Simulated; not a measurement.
# Au14Sn4Cs8, revPBE: a self-consistent calculation at fixed positions

Program: an electronic-structure code (development build), plane waves with its own PAW datasets. The cell is strained, with displaced atoms. It was generated, and needn't be a real material.

## Input

Lengths are in Å, energies in eV and positions fractional. Keys for the starting density, mixing and convergence are left out.

```yaml
crystal:
  lattice:
    - [10.254161, 5.824252, 0.022484]
    - [-3.444601, 5.870233, -0.024062]
    - [-3.398191, 1.943976, 9.808879]
  atoms:
    - { symbol: Au, position: [0.394357, 0.792382, 0.786688] }
    - { symbol: Au, position: [0.897373, 0.331672, 0.752527] }
    - { symbol: Au, position: [0.400679, 0.410889, 0.774539] }
    - { symbol: Au, position: [0.911302, 0.919416, 0.784054] }
    - { symbol: Au, position: [0.107923, 0.108617, 0.75752] }
    - { symbol: Au, position: [0.587666, 0.628842, 0.775513] }
    - { symbol: Au, position: [0.108509, 0.6958, 0.218755] }
    - { symbol: Au, position: [0.606002, 0.186393, 0.199258] }
    - { symbol: Au, position: [0.398765, 0.374862, 0.243723] }
    - { symbol: Au, position: [0.898563, 0.900874, 0.226938] }
    - { symbol: Au, position: [0.097787, 0.068198, 0.243459] }
    - { symbol: Au, position: [0.603522, 0.591865, 0.201723] }
    - { symbol: Au, position: [0.983664, 0.029355, 0.980359] }
    - { symbol: Au, position: [0.485646, 0.518062, 0.992407] }
    - { symbol: Sn, position: [0.230381, 0.326904, 0.33776] }
    - { symbol: Sn, position: [0.743615, 0.834437, 0.343478] }
    - { symbol: Sn, position: [0.276932, 0.17203, 0.644095] }
    - { symbol: Sn, position: [0.765519, 0.683054, 0.629636] }
    - { symbol: Cs, position: [0.096745, 0.716575, 0.561741] }
    - { symbol: Cs, position: [0.6073, 0.25432, 0.543532] }
    - { symbol: Cs, position: [0.408786, 0.76769, 0.4543] }
    - { symbol: Cs, position: [0.914377, 0.261355, 0.437797] }
    - { symbol: Cs, position: [0.156529, 0.517755, 0.956868] }
    - { symbol: Cs, position: [0.658397, 0.053143, 0.938705] }
    - { symbol: Cs, position: [0.339243, 0.997614, 0.041745] }
    - { symbol: Cs, position: [0.855018, 0.480603, 0.045154] }
kpoints:
  mp_grid: { grid: [2, 3, 2], shift: [0.0, 0.5, 0.5] }
magnetization:
  spin_polarized: false
scf:
  occupations: { method: fermi_dirac }
  lower_state_search: "off"
hamiltonian:
  pseudopotentials: { kind: paw }
  xc: revpbe
basis:
  ecutwfc: 420
```

## Result

- Free energy: -253779.2465 eV per cell, -9760.7403 eV per atom (its zero depends on the PAW datasets)
- Energy extrapolated to zero smearing: -253779.1314 eV per cell
- Valence electrons: 394
- k-points at the start of the run: 6
- Spin: not polarised

Electrons near each atom are the smooth valence density's integral over a sphere (radii in Å: Au 1.40, Sn 1.40, Cs 1.40). The spheres may overlap, only waves up to 11 Å⁻¹ are summed, and the values aren't ionic charges.

| Atom | Electrons |
|---|---|
| Au 1 | 18.06 |
| Au 2 | 17.90 |
| Au 3 | 17.98 |
| Au 4 | 17.99 |
| Au 5 | 17.95 |
| Au 6 | 17.96 |
| Au 7 | 17.87 |
| Au 8 | 17.84 |
| Au 9 | 17.98 |
| Au 10 | 18.05 |
| Au 11 | 17.96 |
| Au 12 | 17.88 |
| Au 13 | 17.97 |
| Au 14 | 18.10 |
| Sn 15 | 12.51 |
| Sn 16 | 12.48 |
| Sn 17 | 12.39 |
| Sn 18 | 12.27 |
| Cs 19 | 6.71 |
| Cs 20 | 6.71 |
| Cs 21 | 6.71 |
| Cs 22 | 6.71 |
| Cs 23 | 6.71 |
| Cs 24 | 6.71 |
| Cs 25 | 6.71 |
| Cs 26 | 6.71 |

Long-wave Fourier components of the smooth valence density, as its integral over the cell times exp(-iG·r), in electrons:

| h k l | d, Å | Re | Im |
|---|---|---|---|
| 1 0 0 | 11.571 | 1.11 | -2.64 |
| 0 0 1 | 9.824 | 38.5 | 2.50 |
| 1 0 -1 | 8.322 | -9.71 | 4.34 |
| 1 0 1 | 6.865 | -4.13 | 0.13 |
| 0 1 0 | 6.445 | 1.50 | -0.62 |
| 0 1 1 | 6.417 | -2.65 | -1.58 |
| 1 -1 -1 | 5.805 | 38.4 | 6.76 |
| 2 0 0 | 5.785 | 45.3 | 7.57 |
| 1 1 0 | 5.751 | 51.3 | 0.36 |
| 1 -1 0 | 5.517 | 111 | 7.19 |
| 2 0 -1 | 5.467 | 105 | -7.92 |
| 1 1 1 | 5.436 | 113 | 6.23 |
| 0 0 2 | 4.912 | -122 | -1.44 |
| 1 0 -2 | 4.872 | -13.3 | 4.76 |

This state isn't known to be the ground state.
